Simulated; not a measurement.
# Cl2Y2, a composed functional: a self-consistent calculation at fixed positions

Program: an electronic-structure code (development build), plane waves with its own PAW datasets. The cell is disordered. It was generated, and needn't be a real material.

## Input

Lengths are in Å, energies in eV and positions fractional. Keys for the starting density, mixing and convergence are left out.

```yaml
crystal:
  lattice:
    - [4.284334, -0.110497, -1.037631]
    - [0.908858, 5.174477, 0.587585]
    - [0.296038, -0.901134, 5.225254]
  atoms:
    - { symbol: Cl, position: [0.704136, 0.947304, 0.066533] }
    - { symbol: Cl, position: [0.096231, 0.096572, 0.902084] }
    - { symbol: "Y", position: [0.500395, 0.096177, 0.535677] }
    - { symbol: "Y", position: [0.274116, 0.580248, 0.102049] }
kpoints:
  mp_grid: { grid: [4, 4, 4], shift: [0.5, 0.0, 0.0] }
magnetization:
  spin_polarized: false
scf:
  occupations: { method: cold, width: 0.1525 }
  lower_state_search: "off"
hamiltonian:
  pseudopotentials: { kind: paw }
  xc:
    exchange: { pbe: { weight: 1.0, kappa: 0.791, mu: 0.2714 } }
    correlation: pbesol
basis:
  ecutwfc: 420
```

## Result

- Free energy: -9960.7043 eV per cell, -2490.1761 eV per atom (its zero depends on the PAW datasets)
- Energy extrapolated to zero smearing: -9960.7070 eV per cell
- Valence electrons: 36
- k-points at the start of the run: 32
- Spin: not polarised

Electrons near each atom are the smooth valence density's integral over a sphere (radii in Å: Cl 1.28, Y 1.40). The spheres may overlap, only waves up to 11 Å⁻¹ are summed, and the values aren't ionic charges.

| Atom | Electrons |
|---|---|
| Cl 1 | 6.38 |
| Cl 2 | 6.38 |
| Y 3 | 8.77 |
| Y 4 | 8.77 |

Long-wave Fourier components of the smooth valence density, as its integral over the cell times exp(-iG·r), in electrons:

| h k l | d, Å | Re | Im |
|---|---|---|---|
| 0 1 0 | 5.248 | 9.26 | -2.05 |
| 0 0 1 | 5.229 | 8.01 | -2.17 |
| 1 0 0 | 4.317 | -5.74 | -5.28 |
| 0 1 -1 | 3.756 | -7.38 | 0.31 |
| 0 1 1 | 3.654 | 2.10 | 10.1 |
| 1 0 -1 | 3.645 | 7.81 | -4.94 |
| 1 1 0 | 3.530 | -2.26 | 7.77 |
| 1 -1 0 | 3.167 | -2.58 | 5.93 |
| 1 1 -1 | 3.165 | 0.92 | 1.73 |
| 1 0 1 | 3.083 | 5.62 | -1.30 |
| 1 -1 -1 | 2.848 | 0.67 | 7.42 |
| 1 1 1 | 2.734 | 9.53 | -0.92 |
| 0 2 0 | 2.624 | 7.06 | -8.66 |
| 0 0 2 | 2.614 | 8.02 | -5.50 |

This state isn't known to be the ground state.
